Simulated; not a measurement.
# Cu3P2O8F, r2SCAN: a self-consistent calculation at fixed positions

Program: an electronic-structure code (development build), plane waves with its own PAW datasets. The cell is a crystal's, with a point defect. It was generated, and needn't be a real material.

## Input

Lengths are in Å, energies in eV and positions fractional. Keys for the starting density, mixing and convergence are left out.

```yaml
crystal:
  lattice:
    - [4.812727, 0.028141, -0.060497]
    - [1.946125, 5.144197, 0.052597]
    - [0.258914, 2.060365, 6.212013]
  atoms:
    - { symbol: Cu, position: [0.996172, 0.997545, 0.008078] }
    - { symbol: Cu, position: [0.289664, 0.245139, 0.307968] }
    - { symbol: Cu, position: [0.720398, 0.760172, 0.691476] }
    - { symbol: P, position: [0.350564, 0.357167, 0.737927] }
    - { symbol: P, position: [0.670569, 0.650462, 0.255761] }
    - { symbol: O, position: [0.852022, 0.335766, 0.340666] }
    - { symbol: O, position: [0.158174, 0.648158, 0.669434] }
    - { symbol: O, position: [0.329945, 0.651848, 0.164493] }
    - { symbol: O, position: [0.672565, 0.356644, 0.82914] }
    - { symbol: O, position: [0.235557, 0.22907, 0.007911] }
    - { symbol: O, position: [0.7717, 0.776876, 0.989689] }
    - { symbol: O, position: [0.368634, 0.165099, 0.622456] }
    - { symbol: O, position: [0.629639, 0.85006, 0.363667] }
    - { symbol: F, position: [0.936847, 0.317906, 0.607829] }
kpoints:
  mp_grid: { grid: [4, 4, 3], shift: [0.5, 0.0, 0.5] }
magnetization:
  spin_polarized: false
scf:
  occupations: { method: fermi_dirac, width: 0.0107 }
  lower_state_search: "off"
hamiltonian:
  pseudopotentials: { kind: paw }
  xc: r2scan
total_charge: -1
basis:
  ecutwfc: 500
```

## Result

- Free energy: -26753.1871 eV per cell, -1910.9419 eV per atom (its zero depends on the PAW datasets)
- Energy extrapolated to zero smearing: -26753.1850 eV per cell
- Valence electrons: 123
- k-points at the start of the run: 24
- Spin: not polarised

Electrons near each atom are the smooth valence density's integral over a sphere (radii in Å: Cu 1.40, P 1.39, O 0.95, F 0.96). The spheres may overlap, only waves up to 11 Å⁻¹ are summed, and the values aren't ionic charges.

| Atom | Electrons |
|---|---|
| Cu 1 | 18.87 |
| Cu 2 | 18.74 |
| Cu 3 | 18.64 |
| P 4 | 9.05 |
| P 5 | 8.46 |
| O 6 | 5.87 |
| O 7 | 6.00 |
| O 8 | 5.72 |
| O 9 | 5.76 |
| O 10 | 5.72 |
| O 11 | 5.76 |
| O 12 | 6.05 |
| O 13 | 6.03 |
| F 14 | 6.76 |

Long-wave Fourier components of the smooth valence density, as its integral over the cell times exp(-iG·r), in electrons:

| h k l | d, Å | Re | Im |
|---|---|---|---|
| 0 0 1 | 6.183 | 2.82 | 3.33 |
| 0 1 0 | 4.848 | 7.06 | -5.90 |
| 0 1 1 | 4.624 | -1.54 | 2.55 |
| 1 0 0 | 4.472 | 7.16 | 2.92 |
| 1 1 0 | 4.134 | -23.9 | -3.16 |
| 1 0 -1 | 3.800 | 36.7 | -5.04 |
| 1 1 1 | 3.789 | 23.6 | 4.22 |
| 1 0 1 | 3.470 | -7.96 | 1.95 |
| 0 1 -1 | 3.322 | 31.2 | 8.14 |
| 1 1 -1 | 3.167 | 27.9 | 4.99 |
| 0 1 2 | 3.111 | 40.1 | -0.62 |
| 0 0 2 | 3.092 | -9.70 | -7.09 |
| 1 -1 -1 | 2.841 | 13.4 | 0.21 |
| 1 -1 0 | 2.810 | 38.3 | 3.92 |

This state isn't known to be the ground state.
